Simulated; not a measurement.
# Pd8In4Rb2, PBE: a self-consistent calculation at fixed positions

Program: an electronic-structure code (development build), plane waves with its own PAW datasets. The cell is a known structure type with other elements put in, then strained and with its atoms displaced. It was generated, and needn't be a real material.

## Input

Lengths are in Å, energies in eV and positions fractional. Keys for the starting density, mixing and convergence are left out.

```yaml
crystal:
  lattice:
    - [-4.385467, 4.430732, 4.069739]
    - [4.395705, -4.409255, 4.057738]
    - [4.320227, 4.344014, -4.046805]
  atoms:
    - { symbol: Pd, position: [0.981577, 0.452619, 0.810423] }
    - { symbol: Pd, position: [0.501441, 0.715801, 0.499606] }
    - { symbol: Pd, position: [0.654329, 0.169136, 0.189784] }
    - { symbol: Pd, position: [0.157667, 0.988476, 0.498767] }
    - { symbol: Pd, position: [0.514426, 0.3099, 0.478678] }
    - { symbol: Pd, position: [0.997962, 0.499344, 0.185588] }
    - { symbol: Pd, position: [0.773391, 0.966166, 0.479757] }
    - { symbol: Pd, position: [0.347376, 0.807525, 0.797016] }
    - { symbol: In, position: [0.65405, 0.148956, 0.796759] }
    - { symbol: In, position: [0.195997, 0.385718, 0.518195] }
    - { symbol: In, position: [0.369096, 0.865387, 0.186874] }
    - { symbol: In, position: [0.88846, 0.642278, 0.496277] }
    - { symbol: Rb, position: [0.231324, 0.26159, 0.994559] }
    - { symbol: Rb, position: [0.754475, 0.779081, 0.030489] }
kpoints:
  mp_grid: { grid: [3, 3, 3], shift: [0.5, 0.5, 0.5] }
magnetization:
  spin_polarized: false
scf:
  occupations: { method: fermi_dirac }
  lower_state_search: "off"
hamiltonian:
  pseudopotentials: { kind: paw }
  xc: pbe
basis:
  ecutwfc: 420
```

## Result

- Free energy: -84710.5529 eV per cell, -6050.7538 eV per atom (its zero depends on the PAW datasets)
- Energy extrapolated to zero smearing: -84710.4129 eV per cell
- Valence electrons: 214
- k-points at the start of the run: 14
- Spin: not polarised

Electrons near each atom are the smooth valence density's integral over a sphere (radii in Å: Pd 1.40, In 1.40, Rb 1.40). The spheres may overlap, only waves up to 11 Å⁻¹ are summed, and the values aren't ionic charges.

| Atom | Electrons |
|---|---|
| Pd 1 | 17.28 |
| Pd 2 | 17.53 |
| Pd 3 | 17.40 |
| Pd 4 | 17.25 |
| Pd 5 | 17.22 |
| Pd 6 | 17.28 |
| Pd 7 | 17.51 |
| Pd 8 | 17.35 |
| In 9 | 11.60 |
| In 10 | 11.50 |
| In 11 | 11.63 |
| In 12 | 11.52 |
| Rb 13 | 7.52 |
| Rb 14 | 7.52 |

Long-wave Fourier components of the smooth valence density, as its integral over the cell times exp(-iG·r), in electrons:

| h k l | d, Å | Re | Im |
|---|---|---|---|
| 1 -1 0 | 6.230 | -45.9 | 8.83 |
| 0 0 1 | 6.138 | -41.7 | -3.50 |
| 1 0 0 | 5.978 | -7.82 | 3.94 |
| 0 1 0 | 5.952 | 3.85 | 2.11 |
| 0 1 -1 | 5.947 | -3.26 | -4.77 |
| 1 0 -1 | 5.936 | -1.06 | -2.03 |
| 1 -1 1 | 4.387 | -47.6 | 1.26 |
| 1 -1 -1 | 4.358 | -30.1 | 5.37 |
| 1 1 -1 | 4.064 | -29.3 | -13.1 |
| 2 -1 0 | 3.552 | -5.11 | -13.8 |
| 1 -2 1 | 3.542 | -20.0 | -5.98 |
| 2 -1 -1 | 3.535 | 11.9 | 8.07 |
| 1 -2 0 | 3.535 | 27.8 | -2.12 |
| 1 0 1 | 3.521 | 19.9 | 2.54 |

This state isn't known to be the ground state.
